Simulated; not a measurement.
# Dy2P2O8, RPBE: a self-consistent calculation at fixed positions

Program: an electronic-structure code (development build), plane waves with its own PAW datasets. The cell is a slab in vacuum. It was generated, and needn't be a real material.

## Input

Lengths are in Å, energies in eV and positions fractional. Keys for the starting density, mixing and convergence are left out.

```yaml
crystal:
  lattice:
    - [5.693899, 0.0, 0.0]
    - [-2.542968, 5.04146, 0.0]
    - [0.0, 0.0, 15.519031]
  atoms:
    - { symbol: Dy, position: [0.196752, 0.412886, 0.179323] }
    - { symbol: Dy, position: [0.160356, 0.90568, 0.028101] }
    - { symbol: P, position: [0.632814, 0.425639, 0.027306] }
    - { symbol: P, position: [0.707634, 0.937378, 0.182647] }
    - { symbol: O, position: [0.430908, 0.357742, 0.085751] }
    - { symbol: O, position: [0.636488, 0.708152, 0.237077] }
    - { symbol: O, position: [0.095376, 0.694171, 0.281462] }
    - { symbol: O, position: [0.434008, 0.847423, 0.13214] }
    - { symbol: O, position: [0.935205, 0.006826, 0.137835] }
    - { symbol: O, position: [0.946167, 0.4961, 0.081955] }
    - { symbol: O, position: [0.756754, 0.155498, 0.230616] }
    - { symbol: O, position: [0.23403, 0.143955, 0.286882] }
kpoints:
  mp_grid: { grid: [4, 4, 1], shift: [0.5, 0.0, 0.0] }
magnetization:
  spin_polarized: false
scf:
  occupations: { method: fermi_dirac }
  lower_state_search: "off"
hamiltonian:
  pseudopotentials: { kind: paw }
  xc: rpbe
basis:
  ecutwfc: 420
```

## Result

- Free energy: -27291.2940 eV per cell, -2274.2745 eV per atom (its zero depends on the PAW datasets)
- Energy extrapolated to zero smearing: -27290.5207 eV per cell
- Valence electrons: 98
- k-points at the start of the run: 8
- Spin: not polarised

Electrons near each atom are the smooth valence density's integral over a sphere (radii in Å: Dy 1.40, P 1.39, O 0.95). The spheres may overlap, only waves up to 11 Å⁻¹ are summed, and the values aren't ionic charges.

| Atom | Electrons |
|---|---|
| Dy 1 | 18.06 |
| Dy 2 | 17.93 |
| P 3 | 6.79 |
| P 4 | 12.22 |
| O 5 | 6.12 |
| O 6 | 5.92 |
| O 7 | 5.16 |
| O 8 | 5.85 |
| O 9 | 6.17 |
| O 10 | 5.68 |
| O 11 | 6.07 |
| O 12 | 5.21 |

Long-wave Fourier components of the smooth valence density, as its integral over the cell times exp(-iG·r), in electrons:

| h k l | d, Å | Re | Im |
|---|---|---|---|
| 0 0 1 | 15.519 | 50.7 | -64.8 |
| 0 0 2 | 7.760 | -10.8 | -44.0 |
| 0 0 3 | 5.173 | -7.79 | -3.35 |
| 1 0 0 | 5.084 | 12.8 | -22.7 |
| 0 1 0 | 5.042 | 2.43 | 1.77 |
| 1 0 1 | 4.831 | -4.75 | -20.8 |
| 1 0 -1 | 4.831 | 18.9 | -7.03 |
| 1 -1 0 | 4.828 | 4.69 | 0.20 |
| 0 1 1 | 4.795 | 0.75 | 6.04 |
| 0 1 -1 | 4.795 | 5.99 | 0.51 |
| 1 -1 1 | 4.610 | 16.1 | -13.2 |
| 1 -1 -1 | 4.610 | -13.6 | -4.73 |
| 1 0 2 | 4.252 | -6.48 | -8.34 |
| 1 0 -2 | 4.252 | 10.4 | -1.49 |

This state isn't known to be the ground state.
